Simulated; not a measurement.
# Ba2WNiO6, PBE +U: a self-consistent calculation at fixed positions

Program: an electronic-structure code (development build), plane waves with its own PAW datasets. The cell is strained, with displaced atoms. It was generated, and needn't be a real material.

## Input

Lengths are in Å, energies in eV and positions fractional. Keys for the starting density, mixing and convergence are left out.

```yaml
crystal:
  lattice:
    - [0.011727, 4.020737, 4.014776]
    - [3.861216, 0.015597, 4.010906]
    - [3.893975, 4.049626, -0.017162]
  atoms:
    - { symbol: Ba, position: [0.280774, 0.230209, 0.243667] }
    - { symbol: Ba, position: [0.768064, 0.670855, 0.799689] }
    - { symbol: W, position: [0.9719, 0.985576, 0.017895] }
    - { symbol: Ni, position: [0.485876, 0.484706, 0.50137] }
    - { symbol: O, position: [0.774016, 0.220736, 0.259173] }
    - { symbol: O, position: [0.283216, 0.729831, 0.214661] }
    - { symbol: O, position: [0.22252, 0.760216, 0.758132] }
    - { symbol: O, position: [0.766303, 0.260951, 0.727298] }
    - { symbol: O, position: [0.257616, 0.199647, 0.732829] }
    - { symbol: O, position: [0.765038, 0.708754, 0.293596] }
kpoints:
  mp_grid: { grid: [4, 4, 4], shift: [0.5, 0.5, 0.0] }
magnetization:
  spin_polarized: true
scf:
  occupations: { method: fermi_dirac }
hamiltonian:
  pseudopotentials: { kind: paw }
  xc: pbe
  hubbard:
    projectors: all-electron-ortho-atomic
    sites:
      - { species: Ni, l: d, u_eff: 5.25 }
      - { species: W, l: d, u_eff: 2.86 }
    double_counting: amf
basis:
  ecutwfc: 420
```

## Result

- Free energy: -31536.3143 eV per cell, -3153.6314 eV per atom (its zero depends on the PAW datasets)
- Energy extrapolated to zero smearing: -31536.3143 eV per cell
- Valence electrons: 88
- k-points at the start of the run: 32
- Spin: collinear
- Total spin moment of the cell: about 0.0 μB

Electrons near each atom are the smooth valence density's integral over a sphere (radii in Å: Ba 1.40, W 1.40, Ni 1.38, O 0.95). The spheres may overlap, only waves up to 11 Å⁻¹ are summed, and the values aren't ionic charges. The spin moments are the program's own, from other spheres that don't overlap.

| Atom | Electrons | Spin moment, μB |
|---|---|---|
| Ba 1 | 7.47 | 0.00 |
| Ba 2 | 7.54 | 0.00 |
| W 3 | 13.26 | 0.00 |
| Ni 4 | 17.79 | 0.01 |
| O 5 | 5.80 | 0.02 |
| O 6 | 5.73 | -0.02 |
| O 7 | 5.78 | 0.02 |
| O 8 | 5.72 | -0.02 |
| O 9 | 5.72 | 0.00 |
| O 10 | 5.72 | 0.00 |

Long-wave Fourier components of the smooth valence density, as its integral over the cell times exp(-iG·r), in electrons:

| h k l | d, Å | Re | Im |
|---|---|---|---|
| 0 0 1 | 4.617 | -5.06 | -0.94 |
| 1 1 1 | 4.590 | -1.70 | -0.84 |
| 1 0 0 | 4.572 | -4.65 | 0.45 |
| 0 1 0 | 4.565 | -7.02 | -1.09 |
| 1 0 1 | 4.027 | 23.9 | 2.56 |
| 1 1 0 | 4.021 | 23.8 | 0.76 |
| 0 1 1 | 3.872 | 23.3 | 3.45 |
| 0 1 -1 | 2.850 | 16.7 | 4.44 |
| 2 1 1 | 2.841 | 16.5 | 5.40 |
| 1 1 2 | 2.807 | 16.2 | 0.46 |
| 1 0 -1 | 2.796 | 16.2 | -0.46 |
| 1 2 1 | 2.782 | 16.6 | 3.62 |
| 1 -1 0 | 2.775 | 16.1 | -3.19 |
| 1 0 2 | 2.430 | -12.1 | 0.20 |

This state isn't known to be the ground state.
